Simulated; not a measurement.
# Hg2Ca2Ir2, a composed functional: a self-consistent calculation at fixed positions

Program: an electronic-structure code (development build), plane waves with its own PAW datasets. The cell is a known structure type with other elements put in, at an estimated volume. It was generated, and needn't be a real material.

## Input

Lengths are in Å, energies in eV and positions fractional. Keys for the starting density, mixing and convergence are left out.

```yaml
crystal:
  lattice:
    - [4.523849, 0.0, 0.0]
    - [-2.261925, 3.91777, 0.0]
    - [0.0, 0.0, 6.788999]
  atoms:
    - { symbol: Hg, position: [0.3333, 0.6667, 0.25] }
    - { symbol: Hg, position: [0.6666, 0.3333, 0.75] }
    - { symbol: Ca, position: [0.0, 0.0, 0.0] }
    - { symbol: Ca, position: [0.0, 0.0, 0.5] }
    - { symbol: Ir, position: [0.3333, 0.6667, 0.75] }
    - { symbol: Ir, position: [0.6666, 0.3333, 0.25] }
kpoints:
  mp_grid: { grid: [5, 5, 3], shift: [0.0, 0.0, 0.0] }
magnetization:
  spin_polarized: false
scf:
  occupations: { method: methfessel_paxton, width: 0.1508 }
  lower_state_search: "off"
hamiltonian:
  pseudopotentials: { kind: paw }
  xc:
    exchange: { pbe: { weight: 1.0, kappa: 0.771, mu: 0.1072 } }
    correlation: lda
basis:
  ecutwfc: 420
```

## Result

- Free energy: -54742.4395 eV per cell, -9123.7399 eV per atom (its zero depends on the PAW datasets)
- Energy extrapolated to zero smearing: -54742.4405 eV per cell
- Valence electrons: 94
- k-points at the start of the run: 18
- Spin: not polarised

Electrons near each atom are the smooth valence density's integral over a sphere (radii in Å: Hg 1.40, Ca 1.40, Ir 1.40). The spheres may overlap, only waves up to 11 Å⁻¹ are summed, and the values aren't ionic charges.

| Atom | Electrons |
|---|---|
| Hg 1 | 18.89 |
| Hg 2 | 18.89 |
| Ca 3 | 8.60 |
| Ca 4 | 8.60 |
| Ir 5 | 16.04 |
| Ir 6 | 16.04 |

Long-wave Fourier components of the smooth valence density, as its integral over the cell times exp(-iG·r), in electrons:

| h k l | d, Å | Re | Im |
|---|---|---|---|
| 0 1 0 | 3.918 | -13.7 | 0.00 |
| 1 0 0 | 3.918 | -13.7 | -0.01 |
| 1 -1 0 | 3.918 | -13.7 | -0.01 |
| 0 0 2 | 3.394 | -37.3 | 0.00 |
| 0 1 1 | 3.393 | 4.35 | 0.00 |
| 0 1 -1 | 3.393 | -4.35 | 0.00 |
| 1 0 1 | 3.393 | -4.35 | 0.00 |
| 1 0 -1 | 3.393 | 4.35 | 0.00 |
| 1 -1 1 | 3.393 | 4.35 | 0.00 |
| 1 -1 -1 | 3.393 | -4.35 | 0.00 |
| 0 1 2 | 2.566 | 28.8 | 0.00 |
| 0 1 -2 | 2.566 | 28.8 | 0.00 |
| 1 0 2 | 2.566 | 28.9 | 0.01 |
| 1 0 -2 | 2.566 | 28.9 | 0.01 |

This state isn't known to be the ground state.
